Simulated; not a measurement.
# SmNaCs2Br6, PBE +U: a self-consistent calculation at fixed positions

Program: an electronic-structure code (development build), plane waves with its own PAW datasets. The cell is a known structure type with other elements put in, at an estimated volume. It was generated, and needn't be a real material.

## Input

Lengths are in Å, energies in eV and positions fractional. Keys for the starting density, mixing and convergence are left out.

```yaml
crystal:
  lattice:
    - [0.0, 5.78177854, 5.78177854]
    - [5.78177854, 0.0, 5.78177854]
    - [5.78177854, 5.78177854, 0.0]
  atoms:
    - { symbol: Sm, position: [0.0, 0.0, 0.0], spin: 5.0 }
    - { symbol: Na, position: [0.5, 0.5, 0.5] }
    - { symbol: Cs, position: [0.25, 0.25, 0.25] }
    - { symbol: Cs, position: [0.75, 0.75, 0.75] }
    - { symbol: Br, position: [0.749058311, 0.250941689, 0.250941689] }
    - { symbol: Br, position: [0.250941689, 0.749058311, 0.749058311] }
    - { symbol: Br, position: [0.250941689, 0.749058311, 0.250941689] }
    - { symbol: Br, position: [0.749058311, 0.250941689, 0.749058311] }
    - { symbol: Br, position: [0.250941689, 0.250941689, 0.749058311] }
    - { symbol: Br, position: [0.749058311, 0.749058311, 0.250941689] }
kpoints:
  mp_grid: { grid: [3, 3, 3], shift: [0.0, 0.0, 0.0] }
magnetization:
  spin_polarized: true
scf:
  occupations: { method: fermi_dirac, width: 0.0531 }
hamiltonian:
  pseudopotentials: { kind: paw }
  xc: pbe
  hubbard:
    sites: [{ species: Sm, l: f, u_eff: 6.01 }]
    projectors: all-electron-ortho-atomic
basis:
  ecutwfc: 420
```

## Result

- Free energy: -37788.3656 eV per cell, -3778.8366 eV per atom (its zero depends on the PAW datasets)
- Energy extrapolated to zero smearing: -37788.3655 eV per cell
- Valence electrons: 85
- k-points at the start of the run: 14 (the crystal's symmetry wasn't imposed)
- Spin: collinear
- Total spin moment of the cell: about 5.0 μB

Electrons near each atom are the smooth valence density's integral over a sphere (radii in Å: Sm 1.40, Na 1.40, Cs 1.40, Br 1.40). The spheres may overlap, only waves up to 11 Å⁻¹ are summed, and the values aren't ionic charges. The spin moments are the program's own, from other spheres that don't overlap.

| Atom | Electrons | Spin moment, μB |
|---|---|---|
| Sm 1 | 13.45 | 5.05 |
| Na 2 | 8.27 | 0.00 |
| Cs 3 | 6.67 | 0.00 |
| Cs 4 | 6.67 | 0.00 |
| Br 5 | 6.10 | -0.02 |
| Br 6 | 6.10 | -0.02 |
| Br 7 | 6.10 | -0.02 |
| Br 8 | 6.10 | -0.02 |
| Br 9 | 6.10 | -0.02 |
| Br 10 | 6.10 | -0.02 |

Eigenvalues of the Hubbard occupation matrices (spin up; spin down):

- Sm 1 4f: 0.05 0.05 0.99 0.99 0.99 0.99 0.99; 0.00 0.00 0.00 0.00 0.01 0.01 0.01

Long-wave Fourier components of the smooth valence density, as its integral over the cell times exp(-iG·r), in electrons:

| h k l | d, Å | Re | Im |
|---|---|---|---|
| 0 0 1 | 6.676 | 5.11 | 0.00 |
| 0 1 0 | 6.676 | 5.11 | 0.00 |
| 1 0 0 | 6.676 | 5.11 | 0.00 |
| 1 1 1 | 6.676 | 5.11 | 0.00 |
| 0 1 1 | 5.782 | 19.3 | 0.00 |
| 1 0 1 | 5.782 | 19.3 | 0.00 |
| 1 1 0 | 5.782 | 19.3 | 0.00 |
| 0 1 -1 | 4.088 | 18.8 | 0.00 |
| 1 0 -1 | 4.088 | 18.8 | 0.00 |
| 1 1 2 | 4.088 | 18.8 | 0.00 |
| 1 2 1 | 4.088 | 18.8 | 0.00 |
| 1 -1 0 | 4.088 | 18.8 | 0.00 |
| 2 1 1 | 4.088 | 18.8 | 0.00 |
| 0 1 2 | 3.486 | 2.73 | 0.00 |

This state isn't known to be the ground state. An open f shell has many self-consistent states, and a run often ends in a higher one.
